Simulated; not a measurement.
# Ga16, r2SCAN: a self-consistent calculation at fixed positions

Program: an electronic-structure code (development build), plane waves with its own PAW datasets. The cell is a slab in vacuum. It was generated, and needn't be a real material.

## Input

Lengths are in Å, energies in eV and positions fractional. Keys for the starting density, mixing and convergence are left out.

```yaml
crystal:
  lattice:
    - [4.623848, 0.0, 0.0]
    - [0.145997, 7.795471, 0.0]
    - [0.0, 0.0, 18.751087]
  atoms:
    - { symbol: Ga, position: [0.057731, 0.585642, 0.053852] }
    - { symbol: Ga, position: [0.067358, 0.095111, 0.184957] }
    - { symbol: Ga, position: [0.073849, 0.567672, 0.31614] }
    - { symbol: Ga, position: [0.01519, 0.085298, 0.442247] }
    - { symbol: Ga, position: [0.541268, 0.407764, 0.057608] }
    - { symbol: Ga, position: [0.573962, 0.900526, 0.183365] }
    - { symbol: Ga, position: [0.575075, 0.408243, 0.31196] }
    - { symbol: Ga, position: [0.527801, 0.879388, 0.43093] }
    - { symbol: Ga, position: [0.941381, 0.911724, 0.065447] }
    - { symbol: Ga, position: [0.910807, 0.413277, 0.198558] }
    - { symbol: Ga, position: [0.872821, 0.898951, 0.316963] }
    - { symbol: Ga, position: [0.828571, 0.40362, 0.444126] }
    - { symbol: Ga, position: [0.471867, 0.084289, 0.060027] }
    - { symbol: Ga, position: [0.405457, 0.590508, 0.194848] }
    - { symbol: Ga, position: [0.371522, 0.109571, 0.301824] }
    - { symbol: Ga, position: [0.407499, 0.602056, 0.439318] }
kpoints:
  mp_grid: { grid: [4, 3, 1], shift: [0.0, 0.5, 0.0] }
magnetization:
  spin_polarized: false
scf:
  occupations: { method: fermi_dirac }
  lower_state_search: "off"
hamiltonian:
  pseudopotentials: { kind: paw }
  xc: r2scan
basis:
  ecutwfc: 500
```

## Result

- Free energy: -60640.0163 eV per cell, -3790.0010 eV per atom (its zero depends on the PAW datasets)
- Energy extrapolated to zero smearing: -60639.8935 eV per cell
- Valence electrons: 208
- k-points at the start of the run: 7
- Spin: not polarised

Electrons near each atom are the smooth valence density's integral over a sphere (radii in Å: Ga 1.40). The spheres may overlap, only waves up to 11 Å⁻¹ are summed, and the values aren't ionic charges.

| Atom | Electrons |
|---|---|
| Ga 1 | 11.80 |
| Ga 2 | 11.95 |
| Ga 3 | 12.00 |
| Ga 4 | 11.73 |
| Ga 5 | 11.82 |
| Ga 6 | 11.92 |
| Ga 7 | 12.10 |
| Ga 8 | 11.97 |
| Ga 9 | 11.91 |
| Ga 10 | 12.00 |
| Ga 11 | 11.82 |
| Ga 12 | 11.86 |
| Ga 13 | 11.87 |
| Ga 14 | 11.95 |
| Ga 15 | 11.89 |
| Ga 16 | 12.02 |

Long-wave Fourier components of the smooth valence density, as its integral over the cell times exp(-iG·r), in electrons:

| h k l | d, Å | Re | Im |
|---|---|---|---|
| 0 0 1 | 18.751 | -0.45 | -133 |
| 0 0 2 | 9.376 | 0.61 | 1.68 |
| 0 1 0 | 7.795 | -3.06 | 0.73 |
| 0 1 1 | 7.198 | 2.84 | -0.08 |
| 0 1 -1 | 7.198 | 3.28 | -3.48 |
| 0 0 3 | 6.250 | 2.14 | -46.1 |
| 0 1 2 | 5.994 | -0.67 | -2.05 |
| 0 1 -2 | 5.994 | 2.98 | 7.91 |
| 0 1 3 | 4.876 | 1.62 | -5.80 |
| 0 1 -3 | 4.876 | -10.3 | 4.21 |
| 0 0 4 | 4.688 | 9.32 | -0.20 |
| 1 0 0 | 4.623 | -4.28 | 5.51 |
| 1 0 1 | 4.489 | 3.20 | -1.65 |
| 1 0 -1 | 4.489 | -0.69 | -6.25 |

This state isn't known to be the ground state.
